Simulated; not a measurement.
# Bi2O9LaV2, a composed functional: a self-consistent calculation at fixed positions

Program: an electronic-structure code (development build), plane waves with its own PAW datasets. The cell is a known structure type with other elements put in, then strained and with its atoms displaced. It was generated, and needn't be a real material.

## Input

Lengths are in Å, energies in eV and positions fractional. Keys for the starting density, mixing and convergence are left out.

```yaml
crystal:
  lattice:
    - [0.002904, 3.792474, 0.050503]
    - [3.787945, 0.002904, 0.001019]
    - [1.892162, 1.736019, -12.179289]
  atoms:
    - { symbol: Bi, position: [0.190667, 0.19604, 0.600485] }
    - { symbol: Bi, position: [0.802803, 0.809617, 0.400642] }
    - { symbol: O, position: [0.499958, 0.496606, 0.00045] }
    - { symbol: O, position: [0.347661, 0.356388, 0.305027] }
    - { symbol: O, position: [0.634196, 0.652687, 0.690783] }
    - { symbol: La, position: [0.018212, 0.000856, 0.004207] }
    - { symbol: O, position: [0.739621, 0.247765, 0.500596] }
    - { symbol: O, position: [0.242281, 0.749231, 0.500091] }
    - { symbol: O, position: [0.575174, 0.077759, 0.848629] }
    - { symbol: O, position: [0.078079, 0.577577, 0.846836] }
    - { symbol: O, position: [0.411845, 0.934326, 0.147991] }
    - { symbol: O, position: [0.920476, 0.435334, 0.153801] }
    - { symbol: V, position: [0.401934, 0.419724, 0.170337] }
    - { symbol: V, position: [0.585801, 0.60246, 0.829551] }
kpoints:
  mp_grid: { grid: [5, 5, 2], shift: [0.0, 0.0, 0.0] }
magnetization:
  spin_polarized: false
scf:
  occupations: { method: methfessel_paxton, width: 0.0135 }
  lower_state_search: "off"
hamiltonian:
  pseudopotentials: { kind: paw }
  xc:
    exchange: { pbe: { weight: 1.0, kappa: 1.192, mu: 0.161 } }
    correlation: pbesol
basis:
  ecutwfc: 420
```

## Result

- Free energy: -41726.0468 eV per cell, -2980.4319 eV per atom (its zero depends on the PAW datasets)
- Energy extrapolated to zero smearing: -41726.0468 eV per cell
- Valence electrons: 121
- k-points at the start of the run: 26
- Spin: not polarised

Electrons near each atom are the smooth valence density's integral over a sphere (radii in Å: Bi 1.40, O 0.95, La 1.40, V 1.40). The spheres may overlap, only waves up to 11 Å⁻¹ are summed, and the values aren't ionic charges.

| Atom | Electrons |
|---|---|
| Bi 1 | 12.67 |
| Bi 2 | 12.69 |
| O 3 | 5.70 |
| O 4 | 5.72 |
| O 5 | 5.68 |
| La 6 | 8.20 |
| O 7 | 5.72 |
| O 8 | 5.72 |
| O 9 | 5.71 |
| O 10 | 5.71 |
| O 11 | 5.73 |
| O 12 | 5.72 |
| V 13 | 14.14 |
| V 14 | 13.92 |

Long-wave Fourier components of the smooth valence density, as its integral over the cell times exp(-iG·r), in electrons:

| h k l | d, Å | Re | Im |
|---|---|---|---|
| 0 0 1 | 12.202 | 2.92 | -0.16 |
| 0 0 2 | 6.101 | 4.63 | -0.87 |
| 0 0 3 | 4.067 | -23.1 | -0.44 |
| 1 0 0 | 3.762 | -14.9 | -1.79 |
| 0 1 0 | 3.743 | -14.5 | 1.05 |
| 0 1 1 | 3.743 | -16.1 | 0.98 |
| 1 0 1 | 3.732 | -16.1 | -2.13 |
| 1 0 -1 | 3.472 | -4.09 | -0.41 |
| 0 1 -1 | 3.435 | -3.97 | -0.33 |
| 0 1 2 | 3.433 | -3.94 | -0.01 |
| 1 0 2 | 3.402 | -5.27 | -0.31 |
| 0 0 4 | 3.050 | -15.0 | -0.59 |
| 1 0 -2 | 3.034 | 29.6 | 0.78 |
| 0 1 -2 | 2.993 | 29.6 | -0.98 |

This state isn't known to be the ground state.
